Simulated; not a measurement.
# Al2V4O8, a composed functional: a self-consistent calculation at fixed positions

Program: an electronic-structure code (development build), plane waves with its own PAW datasets. The cell matches entry 9012337 of the Crystallography Open Database, at 1.002 times its volume per atom.

## Input

Lengths are in Å, energies in eV and positions fractional. Keys for the starting density, mixing and convergence are left out.

```yaml
crystal:
  lattice:
    - [0.0, 4.098245, 4.098245]
    - [4.098245, 0.0, 4.098245]
    - [4.098245, 4.098245, 0.0]
  atoms:
    - { symbol: Al, position: [0.0, 0.0, 0.0] }
    - { symbol: Al, position: [0.25, 0.25, 0.25] }
    - { symbol: V, position: [0.625, 0.625, 0.625] }
    - { symbol: V, position: [0.125, 0.625, 0.625] }
    - { symbol: V, position: [0.625, 0.625, 0.125] }
    - { symbol: V, position: [0.625, 0.125, 0.625] }
    - { symbol: O, position: [0.376, 0.376, 0.376] }
    - { symbol: O, position: [0.378, 0.874, 0.874] }
    - { symbol: O, position: [0.376, 0.376, 0.872] }
    - { symbol: O, position: [0.874, 0.378, 0.874] }
    - { symbol: O, position: [0.872, 0.376, 0.376] }
    - { symbol: O, position: [0.874, 0.874, 0.874] }
    - { symbol: O, position: [0.376, 0.872, 0.376] }
    - { symbol: O, position: [0.874, 0.874, 0.378] }
kpoints:
  mp_grid: { grid: [4, 4, 4], shift: [0.0, 0.0, 0.0] }
magnetization:
  spin_polarized: false
scf:
  occupations: { method: fermi_dirac, width: 0.0352 }
  lower_state_search: "off"
hamiltonian:
  pseudopotentials: { kind: paw }
  xc: { exchange: r2scan, correlation: pbesol }
basis:
  ecutwfc: 500
```

## Result

- Free energy: -17343.1011 eV per cell, -1238.7929 eV per atom (its zero depends on the PAW datasets)
- Energy extrapolated to zero smearing: -17343.0760 eV per cell
- Valence electrons: 106
- k-points at the start of the run: 8
- Spin: not polarised

Electrons near each atom are the smooth valence density's integral over a sphere (radii in Å: Al 1.40, V 1.40, O 0.95). The spheres may overlap, only waves up to 11 Å⁻¹ are summed, and the values aren't ionic charges.

| Atom | Electrons |
|---|---|
| Al 1 | 4.06 |
| Al 2 | 4.06 |
| V 3 | 12.80 |
| V 4 | 12.80 |
| V 5 | 12.80 |
| V 6 | 12.80 |
| O 7 | 5.89 |
| O 8 | 5.89 |
| O 9 | 5.89 |
| O 10 | 5.89 |
| O 11 | 5.89 |
| O 12 | 5.89 |
| O 13 | 5.89 |
| O 14 | 5.89 |

Long-wave Fourier components of the smooth valence density, as its integral over the cell times exp(-iG·r), in electrons:

| h k l | d, Å | Re | Im |
|---|---|---|---|
| 0 0 1 | 4.732 | -13.8 | 13.8 |
| 0 1 0 | 4.732 | -13.8 | 13.8 |
| 1 0 0 | 4.732 | -13.8 | 13.8 |
| 1 1 1 | 4.732 | -13.8 | -13.8 |
| 0 1 -1 | 2.898 | 0.72 | 0.00 |
| 1 0 -1 | 2.898 | 0.72 | 0.00 |
| 1 1 2 | 2.898 | 0.72 | 0.00 |
| 1 2 1 | 2.898 | 0.72 | 0.00 |
| 1 -1 0 | 2.898 | 0.72 | 0.00 |
| 2 1 1 | 2.898 | 0.72 | 0.00 |
| 0 1 2 | 2.471 | 10.2 | 10.2 |
| 0 2 1 | 2.471 | 10.2 | 10.2 |
| 1 0 2 | 2.471 | 10.2 | 10.2 |
| 1 1 -1 | 2.471 | 10.2 | -10.2 |

This state isn't known to be the ground state.
